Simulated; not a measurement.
# Mo2O8Ag4Ni, r2SCAN: a self-consistent calculation at fixed positions

Program: an electronic-structure code (development build), plane waves with its own PAW datasets. The cell is a crystal's, with a point defect. It was generated, and needn't be a real material.

## Input

Lengths are in Å, energies in eV and positions fractional. Keys for the starting density, mixing and convergence are left out.

```yaml
crystal:
  lattice:
    - [-0.037153, 4.691277, 4.703897]
    - [4.646796, -0.012474, 4.679218]
    - [4.661, 4.680802, -0.026678]
  atoms:
    - { symbol: Mo, position: [0.977418, 0.967537, 0.020734] }
    - { symbol: Mo, position: [0.231899, 0.257922, 0.279585] }
    - { symbol: O, position: [0.420726, 0.357015, 0.351759] }
    - { symbol: O, position: [0.371111, 0.873831, 0.88685] }
    - { symbol: O, position: [0.386281, 0.384071, 0.863066] }
    - { symbol: O, position: [0.896391, 0.360719, 0.857919] }
    - { symbol: O, position: [0.868377, 0.366866, 0.380906] }
    - { symbol: O, position: [0.858512, 0.874257, 0.890066] }
    - { symbol: O, position: [0.344677, 0.880468, 0.411206] }
    - { symbol: O, position: [0.84203, 0.876897, 0.390861] }
    - { symbol: Ag, position: [0.155602, 0.633773, 0.587222] }
    - { symbol: Ag, position: [0.636048, 0.62263, 0.1415] }
    - { symbol: Ag, position: [0.583146, 0.144934, 0.64875] }
    - { symbol: Ag, position: [0.655797, 0.577419, 0.618139] }
    - { symbol: Ni, position: [0.604861, 0.997902, 0.001908] }
kpoints:
  mp_grid: { grid: [4, 4, 4], shift: [0.5, 0.0, 0.5] }
magnetization:
  spin_polarized: false
scf:
  occupations: { method: methfessel_paxton, width: 0.2208 }
  lower_state_search: "off"
hamiltonian:
  pseudopotentials: { kind: paw }
  xc: r2scan
basis:
  ecutwfc: 500
```

## Result

- Free energy: -50728.0603 eV per cell, -3381.8707 eV per atom (its zero depends on the PAW datasets)
- Energy extrapolated to zero smearing: -50728.0723 eV per cell
- Valence electrons: 170
- k-points at the start of the run: 32
- Spin: not polarised

Electrons near each atom are the smooth valence density's integral over a sphere (radii in Å: Mo 1.40, O 0.95, Ag 1.40, Ni 1.38). The spheres may overlap, only waves up to 11 Å⁻¹ are summed, and the values aren't ionic charges.

| Atom | Electrons |
|---|---|
| Mo 1 | 12.71 |
| Mo 2 | 12.54 |
| O 3 | 5.61 |
| O 4 | 5.51 |
| O 5 | 5.57 |
| O 6 | 5.50 |
| O 7 | 5.64 |
| O 8 | 6.26 |
| O 9 | 5.59 |
| O 10 | 5.55 |
| Ag 11 | 18.00 |
| Ag 12 | 18.27 |
| Ag 13 | 18.37 |
| Ag 14 | 18.09 |
| Ni 15 | 20.32 |

Long-wave Fourier components of the smooth valence density, as its integral over the cell times exp(-iG·r), in electrons:

| h k l | d, Å | Re | Im |
|---|---|---|---|
| 1 0 0 | 5.443 | -27.1 | 22.7 |
| 0 0 1 | 5.427 | -1.14 | 8.68 |
| 0 1 0 | 5.405 | 0.27 | 8.94 |
| 1 1 1 | 5.386 | -27.1 | 4.33 |
| 1 1 0 | 4.705 | -9.44 | 11.6 |
| 1 0 1 | 4.692 | -9.49 | 10.7 |
| 0 1 1 | 4.672 | 28.4 | 3.62 |
| 1 0 -1 | 3.333 | 3.28 | 18.8 |
| 0 1 -1 | 3.323 | 29.3 | 2.29 |
| 2 1 1 | 3.321 | 18.7 | -5.75 |
| 1 -1 0 | 3.319 | 4.32 | -1.41 |
| 1 1 2 | 3.303 | 4.90 | 7.49 |
| 1 2 1 | 3.297 | 5.61 | 3.16 |
| 2 1 0 | 2.844 | 29.3 | 0.61 |

This state isn't known to be the ground state.
